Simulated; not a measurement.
# I2B6Gd4, PBE: a self-consistent calculation at fixed positions

Program: an electronic-structure code (development build), plane waves with its own PAW datasets. The cell is a known structure type with other elements put in, then strained and with its atoms displaced. It was generated, and needn't be a real material.

## Input

Lengths are in Å, energies in eV and positions fractional. Keys for the starting density, mixing and convergence are left out.

```yaml
crystal:
  lattice:
    - [3.902755, -0.001579, -0.001921]
    - [-1.952745, 3.361659, 0.030546]
    - [-0.007597, 0.135133, 15.379018]
  atoms:
    - { symbol: I, position: [0.012289, 0.014631, 0.491828] }
    - { symbol: I, position: [0.008348, 0.020415, 0.995536] }
    - { symbol: B, position: [0.626802, 0.773749, 0.250042] }
    - { symbol: B, position: [0.810795, 0.674607, 0.758011] }
    - { symbol: B, position: [0.163456, 0.823232, 0.259817] }
    - { symbol: B, position: [0.323296, 0.181258, 0.749059] }
    - { symbol: B, position: [0.180634, 0.341082, 0.252639] }
    - { symbol: B, position: [0.868954, 0.141733, 0.748212] }
    - { symbol: Gd, position: [0.686318, 0.310831, 0.359766] }
    - { symbol: Gd, position: [0.343263, 0.66563, 0.874534] }
    - { symbol: Gd, position: [0.691816, 0.330974, 0.130404] }
    - { symbol: Gd, position: [0.35296, 0.666751, 0.625893] }
kpoints:
  mp_grid: { grid: [5, 5, 2], shift: [0.0, 0.0, 0.5] }
magnetization:
  spin_polarized: false
scf:
  occupations: { method: fermi_dirac }
  lower_state_search: "off"
hamiltonian:
  pseudopotentials: { kind: paw }
  xc: pbe
basis:
  ecutwfc: 420
```

## Result

- Free energy: -53265.7324 eV per cell, -4438.8110 eV per atom (its zero depends on the PAW datasets)
- Energy extrapolated to zero smearing: -53264.2604 eV per cell
- Valence electrons: 124
- k-points at the start of the run: 25
- Spin: not polarised

Electrons near each atom are the smooth valence density's integral over a sphere (radii in Å: I 1.40, B 1.15, Gd 1.40). The spheres may overlap, only waves up to 11 Å⁻¹ are summed, and the values aren't ionic charges.

| Atom | Electrons |
|---|---|
| I 1 | 15.29 |
| I 2 | 15.33 |
| B 3 | 2.97 |
| B 4 | 2.91 |
| B 5 | 2.91 |
| B 6 | 2.92 |
| B 7 | 2.99 |
| B 8 | 2.98 |
| Gd 9 | 16.19 |
| Gd 10 | 16.09 |
| Gd 11 | 16.01 |
| Gd 12 | 16.00 |

Long-wave Fourier components of the smooth valence density, as its integral over the cell times exp(-iG·r), in electrons:

| h k l | d, Å | Re | Im |
|---|---|---|---|
| 0 0 1 | 15.377 | 0.73 | -1.83 |
| 0 0 2 | 7.689 | 10.1 | 2.84 |
| 0 0 3 | 5.126 | 2.04 | 3.24 |
| 0 0 4 | 3.844 | -14.5 | 0.08 |
| 1 -1 0 | 3.376 | -0.23 | 5.51 |
| 1 0 0 | 3.374 | 1.41 | 0.72 |
| 0 1 0 | 3.361 | 1.40 | -2.90 |
| 1 -1 -1 | 3.304 | 25.2 | -5.89 |
| 1 0 1 | 3.301 | 26.7 | -1.87 |
| 0 1 1 | 3.295 | -27.9 | -0.60 |
| 1 -1 1 | 3.291 | -25.4 | 5.18 |
| 1 0 -1 | 3.290 | -25.8 | 3.36 |
| 0 1 -1 | 3.271 | 25.1 | -0.23 |
| 1 -1 -2 | 3.102 | 20.5 | 1.89 |

This state isn't known to be the ground state.
